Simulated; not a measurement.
# KAlS2O8, a composed functional: a self-consistent calculation at fixed positions

Program: an electronic-structure code (development build), plane waves with its own PAW datasets. The cell matches entry 1011235 of the Crystallography Open Database, at 1.003 times its volume per atom.

## Input

Lengths are in Å, energies in eV and positions fractional. Keys for the starting density, mixing and convergence are left out.

```yaml
crystal:
  lattice:
    - [4.710774, 0.0, 0.0]
    - [-2.355387, 4.079655, 0.0]
    - [0.0, 0.0, 7.968075]
  atoms:
    - { symbol: K, position: [0.0, 0.0, 0.0] }
    - { symbol: Al, position: [0.0, 0.0, 0.5] }
    - { symbol: S, position: [0.3333, 0.6667, 0.222] }
    - { symbol: S, position: [0.6667, 0.3333, 0.778] }
    - { symbol: O, position: [0.3333, 0.6667, 0.016] }
    - { symbol: O, position: [0.6667, 0.3333, 0.984] }
    - { symbol: O, position: [0.328, 0.344, 0.317] }
    - { symbol: O, position: [0.656, 0.984, 0.317] }
    - { symbol: O, position: [0.016, 0.672, 0.317] }
    - { symbol: O, position: [0.344, 0.328, 0.683] }
    - { symbol: O, position: [0.984, 0.656, 0.683] }
    - { symbol: O, position: [0.672, 0.016, 0.683] }
kpoints:
  mp_grid: { grid: [5, 5, 3], shift: [0.0, 0.0, 0.0] }
magnetization:
  spin_polarized: false
scf:
  occupations: { method: fermi_dirac, width: 0.0264 }
  lower_state_search: "off"
hamiltonian:
  pseudopotentials: { kind: paw }
  xc: { exchange: r2scan, correlation: pbe }
basis:
  ecutwfc: 500
```

## Result

- Free energy: -8437.0973 eV per cell, -703.0914 eV per atom (its zero depends on the PAW datasets)
- Energy extrapolated to zero smearing: -8437.0973 eV per cell
- Valence electrons: 72
- k-points at the start of the run: 24
- Spin: not polarised

Electrons near each atom are the smooth valence density's integral over a sphere (radii in Å: K 1.40, Al 1.40, S 1.32, O 0.95). The spheres may overlap, only waves up to 11 Å⁻¹ are summed, and the values aren't ionic charges.

| Atom | Electrons |
|---|---|
| K 1 | 7.90 |
| Al 2 | 1.76 |
| S 3 | 7.02 |
| S 4 | 7.02 |
| O 5 | 5.66 |
| O 6 | 5.66 |
| O 7 | 5.70 |
| O 8 | 5.70 |
| O 9 | 5.70 |
| O 10 | 5.70 |
| O 11 | 5.70 |
| O 12 | 5.70 |

Long-wave Fourier components of the smooth valence density, as its integral over the cell times exp(-iG·r), in electrons:

| h k l | d, Å | Re | Im |
|---|---|---|---|
| 0 0 1 | 7.968 | 4.99 | 0.00 |
| 1 0 0 | 4.080 | -1.62 | 0.00 |
| 0 1 0 | 4.080 | -1.62 | 0.00 |
| 1 -1 0 | 4.080 | -1.63 | 0.00 |
| 0 0 2 | 3.984 | -9.66 | 0.00 |
| 1 0 1 | 3.631 | -7.06 | 0.00 |
| 1 0 -1 | 3.631 | 7.18 | 0.00 |
| 0 1 1 | 3.631 | 7.18 | 0.00 |
| 0 1 -1 | 3.631 | -7.06 | 0.00 |
| 1 -1 1 | 3.631 | 7.17 | 0.00 |
| 1 -1 -1 | 3.631 | -7.06 | 0.00 |
| 0 1 2 | 2.850 | 4.45 | 0.00 |
| 0 1 -2 | 2.850 | 1.04 | 0.00 |
| 1 0 2 | 2.850 | 1.04 | 0.00 |

This state isn't known to be the ground state.
